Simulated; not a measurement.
# Ga2Ce2S4O2, PBE: a self-consistent calculation at fixed positions

Program: an electronic-structure code (development build), plane waves with its own PAW datasets. The cell is a known structure type with other elements put in, then strained and with its atoms displaced. It was generated, and needn't be a real material.

## Input

Lengths are in Å, energies in eV and positions fractional. Keys for the starting density, mixing and convergence are left out.

```yaml
crystal:
  lattice:
    - [0.019029, 0.02128, 3.739099]
    - [-0.102226, -7.992026, -0.045642]
    - [5.878595, 0.091851, 1.899144]
  atoms:
    - { symbol: Ga, position: [0.415191, 0.508823, 0.040495] }
    - { symbol: Ga, position: [0.968207, 0.989062, 0.007782] }
    - { symbol: Ce, position: [0.270853, 0.817274, 0.45594] }
    - { symbol: Ce, position: [0.745752, 0.25293, 0.545765] }
    - { symbol: S, position: [0.408791, 0.791762, 0.9243] }
    - { symbol: S, position: [0.41684, 0.191203, 0.088389] }
    - { symbol: O, position: [0.858064, 0.977087, 0.279279] }
    - { symbol: O, position: [0.189488, 0.083795, 0.662731] }
    - { symbol: S, position: [0.925129, 0.520519, 0.267949] }
    - { symbol: S, position: [0.129033, 0.434175, 0.721039] }
kpoints:
  mp_grid: { grid: [5, 3, 3], shift: [0.5, 0.5, 0.5] }
magnetization:
  spin_polarized: false
scf:
  occupations: { method: fermi_dirac }
  lower_state_search: "off"
hamiltonian:
  pseudopotentials: { kind: paw }
  xc: pbe
basis:
  ecutwfc: 420
```

## Result

- Free energy: -25467.9834 eV per cell, -2546.7983 eV per atom (its zero depends on the PAW datasets)
- Energy extrapolated to zero smearing: -25467.7322 eV per cell
- Valence electrons: 86
- k-points at the start of the run: 23
- Spin: not polarised

Electrons near each atom are the smooth valence density's integral over a sphere (radii in Å: Ga 1.40, Ce 1.40, S 1.32, O 0.95). The spheres may overlap, only waves up to 11 Å⁻¹ are summed, and the values aren't ionic charges.

| Atom | Electrons |
|---|---|
| Ga 1 | 12.52 |
| Ga 2 | 13.30 |
| Ce 3 | 9.25 |
| Ce 4 | 9.43 |
| S 5 | 5.45 |
| S 6 | 5.38 |
| O 7 | 5.87 |
| O 8 | 5.63 |
| S 9 | 5.72 |
| S 10 | 5.50 |

Long-wave Fourier components of the smooth valence density, as its integral over the cell times exp(-iG·r), in electrons:

| h k l | d, Å | Re | Im |
|---|---|---|---|
| 0 1 0 | 7.989 | 7.79 | -2.89 |
| 0 0 1 | 5.867 | 8.49 | -4.45 |
| 0 1 -1 | 4.790 | -8.16 | 3.79 |
| 0 1 1 | 4.670 | 3.19 | 3.83 |
| 0 2 0 | 3.995 | 16.9 | 3.70 |
| 1 0 1 | 3.573 | 2.14 | -4.18 |
| 1 0 0 | 3.552 | 4.81 | -8.26 |
| 0 2 -1 | 3.344 | 19.1 | 4.21 |
| 1 -1 1 | 3.284 | 22.7 | 5.28 |
| 0 2 1 | 3.262 | 20.5 | -9.25 |
| 1 -1 0 | 3.249 | 8.73 | 5.20 |
| 1 1 0 | 3.243 | 21.5 | 2.69 |
| 1 1 1 | 3.239 | 16.2 | 6.43 |
| 0 0 2 | 2.934 | 15.6 | -8.22 |

This state isn't known to be the ground state.
